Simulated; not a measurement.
# S4Ag2Hg, PBE: a self-consistent calculation at fixed positions

Program: an electronic-structure code (development build), plane waves with its own PAW datasets. The cell is a known structure type with other elements put in, at an estimated volume. It was generated, and needn't be a real material.

## Input

Lengths are in Å, energies in eV and positions fractional. Keys for the starting density, mixing and convergence are left out.

```yaml
crystal:
  lattice:
    - [0.0, 5.388514, 0.0]
    - [5.388514, 0.0, 0.0]
    - [2.694257, 2.694257, -5.414607]
  atoms:
    - { symbol: S, position: [0.4, 0.4, 0.74] }
    - { symbol: S, position: [0.6, 0.14, 0.26] }
    - { symbol: S, position: [0.86, 0.86, 0.74] }
    - { symbol: S, position: [0.14, 0.6, 0.26] }
    - { symbol: Ag, position: [0.75, 0.25, 0.5] }
    - { symbol: Ag, position: [0.25, 0.75, 0.5] }
    - { symbol: Hg, position: [0.0, 0.0, 0.0] }
kpoints:
  mp_grid: { grid: [4, 4, 4], shift: [0.0, 0.0, 0.5] }
magnetization:
  spin_polarized: false
scf:
  occupations: { method: fermi_dirac }
  lower_state_search: "off"
hamiltonian:
  pseudopotentials: { kind: paw }
  xc: pbe
basis:
  ecutwfc: 420
```

## Result

- Free energy: -32600.0288 eV per cell, -4657.1470 eV per atom (its zero depends on the PAW datasets)
- Energy extrapolated to zero smearing: -32599.9216 eV per cell
- Valence electrons: 82
- k-points at the start of the run: 11
- Spin: not polarised

Electrons near each atom are the smooth valence density's integral over a sphere (radii in Å: S 1.32, Ag 1.40, Hg 1.40). The spheres may overlap, only waves up to 11 Å⁻¹ are summed, and the values aren't ionic charges.

| Atom | Electrons |
|---|---|
| S 1 | 5.35 |
| S 2 | 5.35 |
| S 3 | 5.35 |
| S 4 | 5.35 |
| Ag 5 | 18.42 |
| Ag 6 | 18.42 |
| Hg 7 | 18.68 |

Long-wave Fourier components of the smooth valence density, as its integral over the cell times exp(-iG·r), in electrons:

| h k l | d, Å | Re | Im |
|---|---|---|---|
| 0 0 1 | 5.415 | -17.1 | 0.00 |
| 0 1 0 | 4.824 | 14.8 | 0.00 |
| 0 1 1 | 4.824 | 14.8 | 0.00 |
| 1 0 0 | 4.824 | 14.8 | 0.00 |
| 1 0 1 | 4.824 | 14.8 | 0.00 |
| 1 1 1 | 3.810 | -14.0 | 0.00 |
| 1 -1 0 | 3.810 | -14.0 | 0.00 |
| 1 1 0 | 3.116 | 38.6 | 10.8 |
| 1 -1 1 | 3.116 | 38.6 | 10.8 |
| 1 -1 -1 | 3.116 | 38.6 | -10.8 |
| 1 1 2 | 3.116 | 38.6 | -10.8 |
| 0 1 2 | 2.999 | 13.4 | 0.00 |
| 0 1 -1 | 2.999 | 13.4 | 0.00 |
| 1 0 2 | 2.999 | 13.4 | 0.00 |

This state isn't known to be the ground state.
